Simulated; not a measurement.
# CsF2Cu3, a composed functional: a self-consistent calculation at fixed positions

Program: an electronic-structure code (development build), plane waves with its own PAW datasets. The cell is a known structure type with other elements put in, at an estimated volume. It was generated, and needn't be a real material.

## Input

Lengths are in Å, energies in eV and positions fractional. Keys for the starting density, mixing and convergence are left out.

```yaml
crystal:
  lattice:
    - [2.733847, 4.735158, 0.0]
    - [-2.733847, 4.735158, 0.0]
    - [0.0, 0.0, 5.667655]
  atoms:
    - { symbol: Cs, position: [0.0, 0.0, 0.5] }
    - { symbol: F, position: [0.3333, 0.3334, 0.19] }
    - { symbol: F, position: [0.6667, 0.6666, 0.81] }
    - { symbol: Cu, position: [0.5, 0.0, 0.0] }
    - { symbol: Cu, position: [0.5, 0.5, 0.0] }
    - { symbol: Cu, position: [0.0, 0.5, 0.0] }
kpoints:
  mp_grid: { grid: [2, 2, 2], shift: [0, 0, 0] }
magnetization:
  spin_polarized: false
scf:
  occupations: { method: fermi_dirac }
hamiltonian:
  pseudopotentials: { kind: paw }
  xc: { exchange: pbe, correlation: pbe, exx: { coeff: 0.441 } }
basis:
  ecutwfc: 420
```

## Result

The hybrid ran on the mesh above. Its free energy and density were then corrected to a 4×4×3 mesh, by adding the change that a PBE run showed between the two meshes.

- Free energy: -27162.3241 eV per cell, -4527.0540 eV per atom (its zero depends on the PAW datasets)
- Valence electrons: 80
- k-points at the start of the run: 6
- Spin: not polarised

Electrons near each atom are the smooth valence density's integral over a sphere (radii in Å: Cs 1.40, F 0.96, Cu 1.40). The spheres may overlap, only waves up to 11 Å⁻¹ are summed, and the values aren't ionic charges.

| Atom | Electrons |
|---|---|
| Cs 1 | 6.67 |
| F 2 | 6.82 |
| F 3 | 6.82 |
| Cu 4 | 18.71 |
| Cu 5 | 18.71 |
| Cu 6 | 18.71 |

Long-wave Fourier components of the smooth valence density, as its integral over the cell times exp(-iG·r), in electrons:

| h k l | d, Å | Re | Im |
|---|---|---|---|
| 0 0 1 | 5.668 | 51.1 | 0.00 |
| 0 1 0 | 4.735 | -17.7 | 0.00 |
| 1 1 0 | 4.735 | -17.7 | 0.00 |
| 1 0 0 | 4.735 | -17.7 | 0.00 |
| 0 1 1 | 3.634 | -31.6 | 0.00 |
| 0 1 -1 | 3.634 | -12.4 | 0.00 |
| 1 1 1 | 3.634 | -12.4 | 0.00 |
| 1 1 -1 | 3.634 | -31.6 | 0.00 |
| 1 0 1 | 3.634 | -31.6 | 0.00 |
| 1 0 -1 | 3.634 | -12.4 | 0.00 |
| 0 0 2 | 2.834 | 37.8 | 0.00 |
| 1 2 0 | 2.734 | -1.22 | 0.00 |
| 1 -1 0 | 2.734 | -1.22 | 0.00 |
| 2 1 0 | 2.734 | -1.22 | 0.00 |

This state isn't known to be the ground state.
